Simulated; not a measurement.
# BrIS2, r2SCAN: a self-consistent calculation at fixed positions

Program: an electronic-structure code (development build), plane waves with its own PAW datasets. The system is an isolated atom, molecule or cluster in a periodic box.

## Input

Lengths are in Å, energies in eV and positions fractional. Keys for the starting density, mixing and convergence are left out.

```yaml
crystal:
  lattice:
    - [13.871711, 0.0, 0.0]
    - [0.0, 13.871711, 0.0]
    - [0.0, 0.0, 13.871711]
  atoms:
    - { symbol: Br, position: [0.5, 0.5, 0.5] }
    - { symbol: I, position: [0.687351089, 0.5, 0.5] }
    - { symbol: S, position: [0.428647694, 0.623585818, 0.5] }
    - { symbol: S, position: [0.428647694, 0.376414182, 0.5] }
kpoints:
  mp_grid: { grid: [1, 1, 1], shift: [0.0, 0.0, 0.0] }
magnetization:
  spin_polarized: false
scf:
  occupations: { method: gaussian, width: 0.0116 }
  lower_state_search: "off"
hamiltonian:
  pseudopotentials: { kind: paw }
  xc: r2scan
basis:
  ecutwfc: 500
```

## Result

- Free energy: -12126.6784 eV per cell, -3031.6696 eV per atom (its zero depends on the PAW datasets)
- Energy extrapolated to zero smearing: -12126.6728 eV per cell
- Valence electrons: 36
- k-points at the start of the run: 1
- Spin: not polarised

Electrons near each atom are the smooth valence density's integral over a sphere (radii in Å: Br 1.40, I 1.40, S 1.32). The spheres may overlap, only waves up to 11 Å⁻¹ are summed, and the values aren't ionic charges.

| Atom | Electrons |
|---|---|
| Br 1 | 6.77 |
| I 2 | 15.07 |
| S 3 | 5.40 |
| S 4 | 5.40 |

Long-wave Fourier components of the smooth valence density, as its integral over the cell times exp(-iG·r), in electrons:

| h k l | d, Å | Re | Im |
|---|---|---|---|
| 0 0 1 | 13.872 | -34.7 | 0.00 |
| 0 1 0 | 13.872 | -31.4 | 0.00 |
| 1 0 0 | 13.872 | -23.3 | 10.3 |
| 0 1 1 | 9.809 | 30.3 | 0.00 |
| 0 1 -1 | 9.809 | 30.3 | 0.00 |
| 1 0 1 | 9.809 | 22.4 | -10.1 |
| 1 0 -1 | 9.809 | 22.4 | -10.1 |
| 1 1 0 | 9.809 | 19.5 | -11.4 |
| 1 -1 0 | 9.809 | 19.5 | -11.4 |
| 1 1 1 | 8.009 | -18.8 | 11.1 |
| 1 1 -1 | 8.009 | -18.8 | 11.1 |
| 1 -1 1 | 8.009 | -18.8 | 11.1 |
| 1 -1 -1 | 8.009 | -18.8 | 11.1 |
| 0 0 2 | 6.936 | 31.2 | 0.00 |

This state isn't known to be the ground state.
